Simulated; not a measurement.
# Ag2Se4Al2, a composed functional: a self-consistent calculation at fixed positions

Program: an electronic-structure code (development build), plane waves with its own PAW datasets. The cell is a slab in vacuum. It was generated, and needn't be a real material.

## Input

Lengths are in Å, energies in eV and positions fractional. Keys for the starting density, mixing and convergence are left out.

```yaml
crystal:
  lattice:
    - [6.845413, 0.0, 0.0]
    - [2.597168, -5.388338, 0.0]
    - [0.0, 0.0, 21.55460893]
  atoms:
    - { symbol: Ag, position: [0.010741, 0.007149, 0.39434722] }
    - { symbol: Ag, position: [0.852871, 0.100865, 0.57367823] }
    - { symbol: Se, position: [0.947806, 0.283473, 0.4771624] }
    - { symbol: Se, position: [0.560249, 0.942552, 0.53559003] }
    - { symbol: Se, position: [0.214258, 0.623175, 0.60565279] }
    - { symbol: Se, position: [0.331682, 0.595179, 0.4234299] }
    - { symbol: Al, position: [0.256478, 0.377969, 0.51709215] }
    - { symbol: Al, position: [0.676826, 0.665878, 0.44233809] }
kpoints:
  mp_grid: { grid: [3, 4, 1], shift: [0.5, 0.0, 0.0] }
magnetization:
  spin_polarized: false
scf:
  occupations: { method: fermi_dirac, width: 0.0528 }
  lower_state_search: "off"
hamiltonian:
  pseudopotentials: { kind: paw }
  xc:
    exchange: { pbe: { weight: 1.0, kappa: 0.692, mu: 0.2477 } }
    correlation: pbesol
efield:
  axis: 3
  dipole_correction: true
  amplitude: -0.137
basis:
  ecutwfc: 420
```

## Result

- Free energy: -38271.9660 eV per cell, -4783.9957 eV per atom (its zero depends on the PAW datasets)
- Energy extrapolated to zero smearing: -38271.9554 eV per cell
- Valence electrons: 108
- k-points at the start of the run: 7
- Spin: not polarised

Electrons near each atom are the smooth valence density's integral over a sphere (radii in Å: Ag 1.40, Se 1.40, Al 1.40). The spheres may overlap, only waves up to 11 Å⁻¹ are summed, and the values aren't ionic charges.

| Atom | Electrons |
|---|---|
| Ag 1 | 18.05 |
| Ag 2 | 17.90 |
| Se 3 | 15.24 |
| Se 4 | 14.94 |
| Se 5 | 14.87 |
| Se 6 | 14.99 |
| Al 7 | 2.03 |
| Al 8 | 1.93 |

Long-wave Fourier components of the smooth valence density, as its integral over the cell times exp(-iG·r), in electrons:

| h k l | d, Å | Re | Im |
|---|---|---|---|
| 0 0 1 | 21.555 | -95.0 | -0.11 |
| 0 0 2 | 10.777 | 61.2 | -0.44 |
| 0 0 3 | 7.185 | -20.0 | 1.89 |
| 1 0 0 | 6.167 | 22.5 | -4.71 |
| 1 0 1 | 5.929 | -21.8 | -3.49 |
| 1 0 -1 | 5.929 | -14.5 | 6.81 |
| 0 0 4 | 5.389 | -14.1 | -3.87 |
| 0 1 0 | 5.388 | 16.1 | -1.15 |
| 1 1 0 | 5.376 | 37.7 | 7.41 |
| 1 0 2 | 5.352 | 15.1 | 14.0 |
| 1 0 -2 | 5.352 | -0.90 | -2.33 |
| 0 1 1 | 5.228 | -15.5 | 1.50 |
| 0 1 -1 | 5.228 | -13.4 | 4.51 |
| 1 1 1 | 5.216 | -40.1 | -11.7 |

This state isn't known to be the ground state.
